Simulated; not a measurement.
# Ba2WO6Fe, PBEsol: a self-consistent calculation at fixed positions

Program: an electronic-structure code (development build), plane waves with its own PAW datasets. The cell is a slab in vacuum. It was generated, and needn't be a real material.

## Input

Lengths are in Å, energies in eV and positions fractional. Keys for the starting density, mixing and convergence are left out.

```yaml
crystal:
  lattice:
    - [5.786573, 0.0, 0.0]
    - [-2.722637, 4.89597, 0.0]
    - [0.0, 0.0, 14.078028]
  atoms:
    - { symbol: Ba, position: [0.55986, 0.401587, 0.202635] }
    - { symbol: Ba, position: [0.198811, 0.788815, 0.046987] }
    - { symbol: W, position: [0.872097, 0.080384, 0.123901], spin: 1.0 }
    - { symbol: O, position: [0.009334, 0.94531, 0.214092] }
    - { symbol: O, position: [0.197431, 0.306679, 0.033443] }
    - { symbol: O, position: [0.688378, 0.266002, 0.036418] }
    - { symbol: O, position: [0.501426, 0.886673, 0.192382] }
    - { symbol: O, position: [0.058388, 0.414485, 0.207406] }
    - { symbol: O, position: [0.750384, 0.814482, 0.041806] }
    - { symbol: Fe, position: [0.207946, 0.783147, 0.288313], spin: -4.0 }
kpoints:
  mp_grid: { grid: [4, 4, 1], shift: [0.5, 0.0, 0.0] }
magnetization:
  spin_polarized: true
scf:
  occupations: { method: fermi_dirac }
hamiltonian:
  pseudopotentials: { kind: paw }
  xc: pbesol
basis:
  ecutwfc: 420
```

## Result

- Free energy: -29797.2468 eV per cell, -2979.7247 eV per atom (its zero depends on the PAW datasets)
- Energy extrapolated to zero smearing: -29797.1492 eV per cell
- Valence electrons: 86
- k-points at the start of the run: 8
- Spin: collinear
- Total spin moment of the cell: about -4.0 μB

Electrons near each atom are the smooth valence density's integral over a sphere (radii in Å: Ba 1.40, W 1.40, O 0.95, Fe 1.40). The spheres may overlap, only waves up to 11 Å⁻¹ are summed, and the values aren't ionic charges. The spin moments are the program's own, from other spheres that don't overlap.

| Atom | Electrons | Spin moment, μB |
|---|---|---|
| Ba 1 | 7.39 | 0.00 |
| Ba 2 | 7.40 | 0.00 |
| W 3 | 13.39 | 0.00 |
| O 4 | 5.73 | -0.06 |
| O 5 | 5.50 | -0.07 |
| O 6 | 5.49 | -0.03 |
| O 7 | 5.64 | -0.10 |
| O 8 | 5.62 | -0.12 |
| O 9 | 5.75 | -0.01 |
| Fe 10 | 15.22 | -3.01 |

Long-wave Fourier components of the smooth valence density, as its integral over the cell times exp(-iG·r), in electrons:

| h k l | d, Å | Re | Im |
|---|---|---|---|
| 0 0 1 | 14.078 | 40.2 | -57.6 |
| 0 0 2 | 7.039 | -11.8 | -31.3 |
| 1 0 0 | 5.057 | 11.8 | -6.26 |
| 1 -1 0 | 4.905 | -9.45 | 4.09 |
| 0 1 0 | 4.896 | 12.5 | 7.60 |
| 1 0 1 | 4.759 | -3.13 | -0.55 |
| 1 0 -1 | 4.759 | 12.5 | 16.6 |
| 0 0 3 | 4.693 | 1.34 | 2.09 |
| 1 -1 1 | 4.632 | 5.11 | 18.0 |
| 1 -1 -1 | 4.632 | 2.62 | -0.81 |
| 0 1 1 | 4.624 | 15.7 | -15.7 |
| 0 1 -1 | 4.624 | -2.68 | 2.26 |
| 1 0 2 | 4.107 | 9.75 | 7.39 |
| 1 0 -2 | 4.107 | -14.9 | 15.7 |

This state isn't known to be the ground state.
